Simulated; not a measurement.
# Au2Cd2, a composed functional: a self-consistent calculation at fixed positions

Program: an electronic-structure code (development build), plane waves with its own PAW datasets. The cell is strained, with displaced atoms. It was generated, and needn't be a real material.

## Input

Lengths are in Å, energies in eV and positions fractional. Keys for the starting density, mixing and convergence are left out.

```yaml
crystal:
  lattice:
    - [6.671465, -0.207236, -0.066687]
    - [-0.103618, 3.320036, 0.066988]
    - [-0.033343, 0.066988, 3.283109]
  atoms:
    - { symbol: Au, position: [0.012197, 0.913379, 0.921377] }
    - { symbol: Au, position: [0.479493, 0.012473, 0.002232] }
    - { symbol: Cd, position: [0.241774, 0.443854, 0.382592] }
    - { symbol: Cd, position: [0.732903, 0.499997, 0.538863] }
kpoints:
  mp_grid: { grid: [2, 4, 4], shift: [0, 0, 0] }
magnetization:
  spin_polarized: false
scf:
  occupations: { method: cold, width: 0.0256 }
hamiltonian:
  pseudopotentials: { kind: paw }
  xc:
    exchange: pbe
    correlation: pbe
    exx: [{ coeff: 0.248, omega: 1.129 }, { coeff: 0.128 }]
basis:
  ecutwfc: 420
```

## Result

The hybrid ran on the mesh above. Its free energy and density were then corrected to a 3×5×6 mesh, by adding the change that a PBE run showed between the two meshes.

- Free energy: -42816.2135 eV per cell, -10704.0534 eV per atom (its zero depends on the PAW datasets)
- Valence electrons: 78
- k-points at the start of the run: 20
- Spin: not polarised

Electrons near each atom are the smooth valence density's integral over a sphere (radii in Å: Au 1.40, Cd 1.40). The spheres may overlap, only waves up to 11 Å⁻¹ are summed, and the values aren't ionic charges.

| Atom | Electrons |
|---|---|
| Au 1 | 17.94 |
| Au 2 | 17.96 |
| Cd 3 | 18.97 |
| Cd 4 | 18.84 |

Long-wave Fourier components of the smooth valence density, as its integral over the cell times exp(-iG·r), in electrons:

| h k l | d, Å | Re | Im |
|---|---|---|---|
| 1 0 0 | 6.661 | -0.91 | -3.58 |
| 2 0 0 | 3.330 | -3.33 | -3.23 |
| 0 1 0 | 3.313 | -4.18 | 0.65 |
| 0 0 1 | 3.281 | -0.59 | -0.33 |
| 1 -1 0 | 3.042 | 3.52 | -9.92 |
| 1 0 -1 | 2.965 | 11.4 | -10.2 |
| 1 0 1 | 2.922 | -12.1 | -0.43 |
| 1 1 0 | 2.896 | -4.97 | 3.60 |
| 2 -1 0 | 2.425 | 38.1 | -3.29 |
| 0 1 1 | 2.379 | 29.7 | 14.2 |
| 2 0 -1 | 2.359 | 34.7 | -4.66 |
| 2 0 1 | 2.316 | 34.9 | 12.8 |
| 0 1 -1 | 2.286 | 37.6 | -1.55 |
| 1 -1 -1 | 2.282 | -17.6 | -5.03 |

This state isn't known to be the ground state.
